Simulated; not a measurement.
# Ti2Ru2, PBEsol with spin-orbit coupling: a self-consistent calculation at fixed positions

Program: an electronic-structure code (development build), plane waves with its own PAW datasets. The cell is strained, with displaced atoms. It was generated, and needn't be a real material.

## Input

Lengths are in Å, energies in eV and positions fractional. Keys for the starting density, mixing and convergence are left out.

```yaml
crystal:
  lattice:
    - [6.147715, 0.054555, -0.022149]
    - [0.027278, 3.13756, 0.032743]
    - [-0.011075, 0.032743, 3.175274]
  atoms:
    - { symbol: Ti, position: [0.276238, 0.517436, 0.469051], spin: 1, spin_axis: [-0.00349, 0.01031, 0.99994] }
    - { symbol: Ti, position: [0.752603, 0.474346, 0.539284], spin: 1, spin_axis: [-0.00349, 0.01031, 0.99994] }
    - { symbol: Ru, position: [0.021229, 0.999645, 0.014167], spin: 2, spin_axis: [-0.00349, 0.01031, 0.99994] }
    - { symbol: Ru, position: [0.492948, 0.053107, 0.00314], spin: 2, spin_axis: [-0.00349, 0.01031, 0.99994] }
kpoints:
  mp_grid: { grid: [3, 6, 6], shift: [0.0, 0.0, 0.0] }
magnetization:
  noncollinear: true
  spin_orbit: true
scf:
  occupations: { method: fermi_dirac }
hamiltonian:
  pseudopotentials: { kind: paw_fr }
  xc: pbesol
basis:
  ecutwfc: 420
```

## Result

- Free energy: -16586.3036 eV per cell, -4146.5759 eV per atom (its zero depends on the PAW datasets)
- Energy extrapolated to zero smearing: -16586.2687 eV per cell
- Valence electrons: 56
- k-points at the start of the run: 108
- Spin: spinor wavefunctions, with every site's spin moment under 0.01 μB

Electrons near each atom are the smooth valence density's integral over a sphere (radii in Å: Ti 1.40, Ru 1.40). The spheres may overlap, only waves up to 11 Å⁻¹ are summed, and the values aren't ionic charges.

| Atom | Electrons |
|---|---|
| Ti 1 | 11.25 |
| Ti 2 | 11.00 |
| Ru 3 | 15.14 |
| Ru 4 | 15.32 |

Long-wave Fourier components of the smooth valence density, as its integral over the cell times exp(-iG·r), in electrons:

| h k l | d, Å | Re | Im |
|---|---|---|---|
| 1 0 0 | 6.147 | -1.64 | -2.37 |
| 0 0 1 | 3.175 | 5.43 | -0.73 |
| 0 1 0 | 3.137 | 4.60 | -3.69 |
| 2 0 0 | 3.073 | 4.90 | 0.93 |
| 1 0 -1 | 2.829 | 4.02 | -1.23 |
| 1 1 0 | 2.814 | 3.16 | 1.27 |
| 1 0 1 | 2.812 | -2.23 | -1.97 |
| 1 -1 0 | 2.774 | -0.28 | -4.42 |
| 0 1 1 | 2.255 | 24.3 | -2.99 |
| 2 0 -1 | 2.216 | 23.2 | -2.02 |
| 2 1 0 | 2.215 | 23.3 | -5.01 |
| 0 1 -1 | 2.208 | 23.1 | -0.94 |
| 2 0 1 | 2.200 | 23.3 | -4.06 |
| 2 -1 0 | 2.176 | 22.6 | -1.22 |

This state isn't known to be the ground state.
